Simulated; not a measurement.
# K2Ag4P2S8, PBE: a self-consistent calculation at fixed positions

Program: an electronic-structure code (development build), plane waves with its own PAW datasets. The cell is a slab in vacuum. It was generated, and needn't be a real material.

## Input

Lengths are in Å, energies in eV and positions fractional. Keys for the starting density, mixing and convergence are left out.

```yaml
crystal:
  lattice:
    - [6.679303, 0.0, 0.0]
    - [0.004367, 6.697545, 0.0]
    - [0.0, 0.0, 17.59197]
  atoms:
    - { symbol: K, position: [0.063562, 0.933177, 0.196015] }
    - { symbol: K, position: [0.569582, 0.423559, 0.427996] }
    - { symbol: Ag, position: [0.074812, 0.433474, 0.085265] }
    - { symbol: Ag, position: [0.555413, 0.945244, 0.310005] }
    - { symbol: Ag, position: [0.559092, 0.947942, 0.080914] }
    - { symbol: Ag, position: [0.10553, 0.446396, 0.313726] }
    - { symbol: P, position: [0.563773, 0.43735, 0.195219] }
    - { symbol: P, position: [0.069638, 0.949535, 0.433662] }
    - { symbol: S, position: [0.239693, 0.088285, 0.033398] }
    - { symbol: S, position: [0.759307, 0.616515, 0.265847] }
    - { symbol: S, position: [0.760421, 0.235494, 0.135108] }
    - { symbol: S, position: [0.234171, 0.77294, 0.366462] }
    - { symbol: S, position: [0.888576, 0.748964, 0.034744] }
    - { symbol: S, position: [0.377794, 0.249397, 0.269191] }
    - { symbol: S, position: [0.372716, 0.635719, 0.138878] }
    - { symbol: S, position: [0.886945, 0.117498, 0.365076] }
kpoints:
  mp_grid: { grid: [3, 3, 1], shift: [0.0, 0.5, 0.0] }
magnetization:
  spin_polarized: false
scf:
  occupations: { method: fermi_dirac }
  lower_state_search: "off"
hamiltonian:
  pseudopotentials: { kind: paw }
  xc: pbe
basis:
  ecutwfc: 420
```

## Result

- Free energy: -42168.1865 eV per cell, -2635.5117 eV per atom (its zero depends on the PAW datasets)
- Energy extrapolated to zero smearing: -42168.0281 eV per cell
- Valence electrons: 152
- k-points at the start of the run: 5
- Spin: not polarised

Electrons near each atom are the smooth valence density's integral over a sphere (radii in Å: K 1.40, Ag 1.40, P 1.39, S 1.32). The spheres may overlap, only waves up to 11 Å⁻¹ are summed, and the values aren't ionic charges.

| Atom | Electrons |
|---|---|
| K 1 | 7.86 |
| K 2 | 7.80 |
| Ag 3 | 17.91 |
| Ag 4 | 17.98 |
| Ag 5 | 17.96 |
| Ag 6 | 18.03 |
| P 7 | 5.01 |
| P 8 | 4.83 |
| S 9 | 5.02 |
| S 10 | 5.32 |
| S 11 | 5.31 |
| S 12 | 5.52 |
| S 13 | 4.98 |
| S 14 | 5.44 |
| S 15 | 5.37 |
| S 16 | 5.42 |

Long-wave Fourier components of the smooth valence density, as its integral over the cell times exp(-iG·r), in electrons:

| h k l | d, Å | Re | Im |
|---|---|---|---|
| 0 0 1 | 17.592 | 20.8 | -104 |
| 0 0 2 | 8.796 | -12.9 | -5.95 |
| 0 1 0 | 6.697 | 3.33 | -0.80 |
| 1 0 0 | 6.679 | -0.88 | -6.86 |
| 0 1 1 | 6.259 | 3.41 | 1.94 |
| 0 1 -1 | 6.259 | 5.43 | 2.17 |
| 1 0 1 | 6.244 | -1.51 | 1.64 |
| 1 0 -1 | 6.244 | 8.28 | -3.10 |
| 0 0 3 | 5.864 | 29.7 | -32.7 |
| 0 1 2 | 5.329 | 3.72 | -0.66 |
| 0 1 -2 | 5.329 | 2.93 | 0.97 |
| 1 0 2 | 5.319 | 5.24 | 0.04 |
| 1 0 -2 | 5.319 | 1.45 | 3.15 |
| 1 1 0 | 4.731 | -36.3 | 5.77 |

This state isn't known to be the ground state.
